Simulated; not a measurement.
# Na4Ag4O4, RPBE: a self-consistent calculation at fixed positions

Program: an electronic-structure code (development build), plane waves with its own PAW datasets. The cell is strained, with displaced atoms. It was generated, and needn't be a real material.

## Input

Lengths are in Å, energies in eV and positions fractional. Keys for the starting density, mixing and convergence are left out.

```yaml
crystal:
  lattice:
    - [-0.022743, 0.002664, 4.625523]
    - [4.772201, -4.778362, 2.286465]
    - [4.817325, 4.800742, -2.333544]
  atoms:
    - { symbol: Na, position: [0.766363, 0.158152, 0.147032] }
    - { symbol: Na, position: [0.072028, 0.173412, 0.842132] }
    - { symbol: Na, position: [0.770133, 0.84544, 0.829704] }
    - { symbol: Na, position: [0.413951, 0.829428, 0.173655] }
    - { symbol: Ag, position: [0.101242, 0.502181, 0.184807] }
    - { symbol: Ag, position: [0.424102, 0.193093, 0.499405] }
    - { symbol: Ag, position: [0.420018, 0.503888, 0.809313] }
    - { symbol: Ag, position: [0.106781, 0.812215, 0.499356] }
    - { symbol: O, position: [0.284528, 0.806527, 0.805078] }
    - { symbol: O, position: [0.961681, 0.794813, 0.19732] }
    - { symbol: O, position: [0.250201, 0.193435, 0.195798] }
    - { symbol: O, position: [0.56093, 0.195188, 0.811222] }
kpoints:
  mp_grid: { grid: [4, 3, 3], shift: [0.0, 0.0, 0.5] }
magnetization:
  spin_polarized: false
scf:
  occupations: { method: methfessel_paxton, width: 0.1108 }
  lower_state_search: "off"
hamiltonian:
  pseudopotentials: { kind: paw }
  xc: rpbe
basis:
  ecutwfc: 420
```

## Result

- Free energy: -38627.1355 eV per cell, -3218.9280 eV per atom (its zero depends on the PAW datasets)
- Energy extrapolated to zero smearing: -38627.1355 eV per cell
- Valence electrons: 136
- k-points at the start of the run: 19
- Spin: not polarised

Electrons near each atom are the smooth valence density's integral over a sphere (radii in Å: Na 1.40, Ag 1.40, O 0.95). The spheres may overlap, only waves up to 11 Å⁻¹ are summed, and the values aren't ionic charges.

| Atom | Electrons |
|---|---|
| Na 1 | 8.42 |
| Na 2 | 8.40 |
| Na 3 | 8.39 |
| Na 4 | 8.38 |
| Ag 5 | 18.25 |
| Ag 6 | 18.14 |
| Ag 7 | 18.18 |
| Ag 8 | 18.18 |
| O 9 | 5.62 |
| O 10 | 5.66 |
| O 11 | 5.62 |
| O 12 | 5.62 |

Long-wave Fourier components of the smooth valence density, as the integral over the cell of the density times exp(-iG·r), in electrons:

| h k l | d, Å | Re | Im |
|---|---|---|---|
| 0 0 1 | 6.794 | 3.80 | 0.24 |
| 0 1 0 | 6.762 | 2.57 | 0.37 |
| 0 1 1 | 4.795 | -12.1 | -1.05 |
| 0 1 -1 | 4.791 | -14.0 | -1.42 |
| 1 0 -1 | 4.182 | 6.22 | 34.9 |
| 1 0 0 | 4.167 | -1.62 | -32.2 |
| 1 1 -1 | 4.163 | -1.39 | -34.5 |
| 1 1 0 | 4.150 | 4.86 | 33.0 |
| 0 0 2 | 3.397 | -19.2 | -0.22 |
| 0 2 0 | 3.381 | -20.9 | -0.63 |
| 1 0 -2 | 3.161 | 1.59 | 9.95 |
| 1 -1 -1 | 3.156 | 1.80 | 9.38 |
| 1 1 -2 | 3.152 | -0.39 | -5.67 |
| 1 -1 0 | 3.149 | -2.04 | -6.22 |

This state isn't known to be the ground state.
